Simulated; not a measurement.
# Ge3LaCo, PBE: a self-consistent calculation at fixed positions

Program: an electronic-structure code (development build), plane waves with its own PAW datasets. The cell is strained, with displaced atoms. It was generated, and needn't be a real material.

## Input

Lengths are in Å, energies in eV and positions fractional. Keys for the starting density, mixing and convergence are left out.

```yaml
crystal:
  lattice:
    - [0.015938, 4.339584, -0.00599]
    - [4.361392, 0.015938, -0.045459]
    - [2.24023, 2.184556, -5.03653]
  atoms:
    - { symbol: Ge, position: [0.782511, 0.808417, 0.436843] }
    - { symbol: La, position: [0.359, 0.394756, 0.298726] }
    - { symbol: Ge, position: [0.576869, 0.138708, 0.796563] }
    - { symbol: Ge, position: [0.090201, 0.622253, 0.817482] }
    - { symbol: Co, position: [0.018643, 0.045482, 0.962257] }
kpoints:
  mp_grid: { grid: [5, 5, 4], shift: [0.5, 0.0, 0.5] }
magnetization:
  spin_polarized: false
scf:
  occupations: { method: fermi_dirac }
  lower_state_search: "off"
hamiltonian:
  pseudopotentials: { kind: paw }
  xc: pbe
basis:
  ecutwfc: 420
```

## Result

- Free energy: -24264.0597 eV per cell, -4852.8119 eV per atom (its zero depends on the PAW datasets)
- Energy extrapolated to zero smearing: -24264.0267 eV per cell
- Valence electrons: 70
- k-points at the start of the run: 50
- Spin: not polarised

Electrons near each atom are the smooth valence density's integral over a sphere (radii in Å: Ge 1.40, La 1.40, Co 1.39). The spheres may overlap, only waves up to 11 Å⁻¹ are summed, and the values aren't ionic charges.

| Atom | Electrons |
|---|---|
| Ge 1 | 12.95 |
| La 2 | 8.27 |
| Ge 3 | 13.08 |
| Ge 4 | 13.07 |
| Co 5 | 17.18 |

Long-wave Fourier components of the smooth valence density, as the integral over the cell of the density times exp(-iG·r), in electrons:

| h k l | d, Å | Re | Im |
|---|---|---|---|
| 0 0 1 | 5.010 | 9.82 | 14.3 |
| 0 1 1 | 4.029 | 12.5 | -5.91 |
| 1 0 1 | 3.986 | 14.6 | -6.05 |
| 1 0 0 | 3.978 | 12.2 | 3.80 |
| 0 1 0 | 3.968 | 12.2 | 1.92 |
| 1 1 1 | 3.087 | 6.83 | -2.61 |
| 1 -1 0 | 3.065 | 7.62 | -1.04 |
| 0 1 2 | 2.679 | 9.66 | 10.6 |
| 1 0 2 | 2.650 | 12.0 | 13.4 |
| 1 1 2 | 2.648 | -7.20 | -19.3 |
| 1 0 -1 | 2.643 | 9.28 | -12.7 |
| 1 -1 -1 | 2.629 | -9.36 | 18.0 |
| 0 1 -1 | 2.626 | 4.62 | -13.1 |
| 1 1 0 | 2.609 | -0.65 | 20.5 |

This state isn't known to be the ground state. Spin polarisation was switched off, and a magnetic state may lie much lower.
